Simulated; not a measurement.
# Pd6Tm2, a composed functional: a self-consistent calculation at fixed positions

Program: an electronic-structure code (development build), plane waves with its own PAW datasets. The cell is strained, with displaced atoms. It was generated, and needn't be a real material.

## Input

Lengths are in Å, energies in eV and positions fractional. Keys for the starting density, mixing and convergence are left out.

```yaml
crystal:
  lattice:
    - [8.065844, 0.309403, -0.132231]
    - [0.154701, 3.868093, -0.111521]
    - [-0.066115, -0.111521, 4.068037]
  atoms:
    - { symbol: Pd, position: [0.028934, 0.541643, 0.522481] }
    - { symbol: Pd, position: [0.461416, 0.499815, 0.548255] }
    - { symbol: Pd, position: [0.244784, 0.016453, 0.524718] }
    - { symbol: Pd, position: [0.736044, 0.100402, 0.538644] }
    - { symbol: Pd, position: [0.263489, 0.517235, 0.974098] }
    - { symbol: Pd, position: [0.752863, 0.508268, 0.956748] }
    - { symbol: Tm, position: [0.019396, 0.012824, 0.033987] }
    - { symbol: Tm, position: [0.508967, 0.99803, 0.062072] }
kpoints:
  mp_grid: { grid: [3, 5, 5], shift: [0.5, 0.5, 0.5] }
magnetization:
  spin_polarized: false
scf:
  occupations: { method: fermi_dirac }
  lower_state_search: "off"
hamiltonian:
  pseudopotentials: { kind: paw }
  xc: { exchange: { rpw86: 0.28, slater: 0.72 }, correlation: pbesol }
basis:
  ecutwfc: 420
```

## Result

- Free energy: -66633.1041 eV per cell, -8329.1380 eV per atom (its zero depends on the PAW datasets)
- Energy extrapolated to zero smearing: -66632.6200 eV per cell
- Valence electrons: 154
- k-points at the start of the run: 38
- Spin: not polarised

Electrons near each atom are the smooth valence density's integral over a sphere (radii in Å: Pd 1.40, Tm 1.40). The spheres may overlap, only waves up to 11 Å⁻¹ are summed, and the values aren't ionic charges.

| Atom | Electrons |
|---|---|
| Pd 1 | 17.49 |
| Pd 2 | 17.63 |
| Pd 3 | 17.65 |
| Pd 4 | 17.55 |
| Pd 5 | 17.69 |
| Pd 6 | 17.53 |
| Tm 7 | 21.19 |
| Tm 8 | 21.20 |

Long-wave Fourier components of the smooth valence density, as its integral over the cell times exp(-iG·r), in electrons:

| h k l | d, Å | Re | Im |
|---|---|---|---|
| 1 0 0 | 8.044 | -1.96 | -8.49 |
| 0 0 1 | 4.062 | 7.23 | 6.94 |
| 2 0 0 | 4.022 | 5.64 | -5.41 |
| 0 1 0 | 3.855 | 6.12 | -4.96 |
| 1 0 -1 | 3.669 | 1.34 | 3.65 |
| 1 1 0 | 3.586 | 8.00 | 4.02 |
| 1 0 1 | 3.584 | -1.33 | 4.80 |
| 1 -1 0 | 3.377 | -6.78 | -0.59 |
| 2 0 -1 | 2.901 | 11.1 | 12.4 |
| 2 1 0 | 2.897 | 11.5 | -3.83 |
| 0 1 -1 | 2.875 | 8.15 | 20.3 |
| 2 0 1 | 2.817 | 6.60 | -14.8 |
| 1 1 -1 | 2.777 | -1.98 | -13.4 |
| 0 1 1 | 2.723 | 9.62 | -9.09 |

This state isn't known to be the ground state.
